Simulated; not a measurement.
# Ge4N4O2, RPBE: a self-consistent calculation at fixed positions

Program: an electronic-structure code (development build), plane waves with its own PAW datasets. The cell is a slab in vacuum. It was generated, and needn't be a real material.

## Input

Lengths are in Å, energies in eV and positions fractional. Keys for the starting density, mixing and convergence are left out.

```yaml
crystal:
  lattice:
    - [7.665996, 0.0, 0.0]
    - [1.753366, -5.085754, 0.0]
    - [0.0, 0.0, 13.947503]
  atoms:
    - { symbol: Ge, position: [0.847911, 0.075655, 0.10099] }
    - { symbol: Ge, position: [0.267829, 0.027495, 0.066513] }
    - { symbol: Ge, position: [0.672145, 0.6839, 0.015581] }
    - { symbol: Ge, position: [0.415268, 0.478699, 0.150584] }
    - { symbol: "N", position: [0.632623, 0.253908, 0.19219] }
    - { symbol: "N", position: [0.066579, 0.056957, 0.148275] }
    - { symbol: "N", position: [0.470615, 0.735266, 0.089173] }
    - { symbol: "N", position: [0.247676, 0.572929, 0.249057] }
    - { symbol: O, position: [0.848205, 0.788373, 0.052238] }
    - { symbol: O, position: [0.361903, 0.279212, 0.047172] }
kpoints:
  mp_grid: { grid: [3, 4, 1], shift: [0.0, 0.0, 0.0] }
magnetization:
  spin_polarized: false
scf:
  occupations: { method: fermi_dirac }
  lower_state_search: "off"
hamiltonian:
  pseudopotentials: { kind: paw }
  xc: rpbe
basis:
  ecutwfc: 420
```

## Result

- Free energy: -19872.4647 eV per cell, -1987.2465 eV per atom (its zero depends on the PAW datasets)
- Energy extrapolated to zero smearing: -19872.3348 eV per cell
- Valence electrons: 88
- k-points at the start of the run: 7
- Spin: not polarised

Electrons near each atom are the smooth valence density's integral over a sphere (radii in Å: Ge 1.40, N 1.02, O 0.95). The spheres may overlap, only waves up to 11 Å⁻¹ are summed, and the values aren't ionic charges.

| Atom | Electrons |
|---|---|
| Ge 1 | 14.00 |
| Ge 2 | 13.87 |
| Ge 3 | 13.78 |
| Ge 4 | 14.32 |
| N 5 | 4.68 |
| N 6 | 4.80 |
| N 7 | 5.19 |
| N 8 | 4.42 |
| O 9 | 5.90 |
| O 10 | 5.72 |

Long-wave Fourier components of the smooth valence density, as the integral over the cell of the density times exp(-iG·r), in electrons:

| h k l | d, Å | Re | Im |
|---|---|---|---|
| 0 0 1 | 13.947 | 65.0 | -45.9 |
| 1 0 0 | 7.247 | -14.9 | -1.12 |
| 0 0 2 | 6.974 | 22.4 | -54.5 |
| 1 0 1 | 6.431 | -16.7 | 11.2 |
| 1 0 -1 | 6.431 | -4.29 | -3.65 |
| 0 1 0 | 5.086 | 5.32 | 2.06 |
| 1 0 2 | 5.025 | -5.64 | 16.5 |
| 1 0 -2 | 5.025 | 0.65 | 1.98 |
| 1 1 0 | 4.999 | 11.6 | 0.03 |
| 0 1 1 | 4.778 | 4.21 | 4.43 |
| 0 1 -1 | 4.778 | 14.5 | 4.89 |
| 1 1 1 | 4.706 | 8.84 | -24.4 |
| 1 1 -1 | 4.706 | -7.00 | 10.1 |
| 0 0 3 | 4.649 | -2.06 | -36.6 |

This state isn't known to be the ground state.
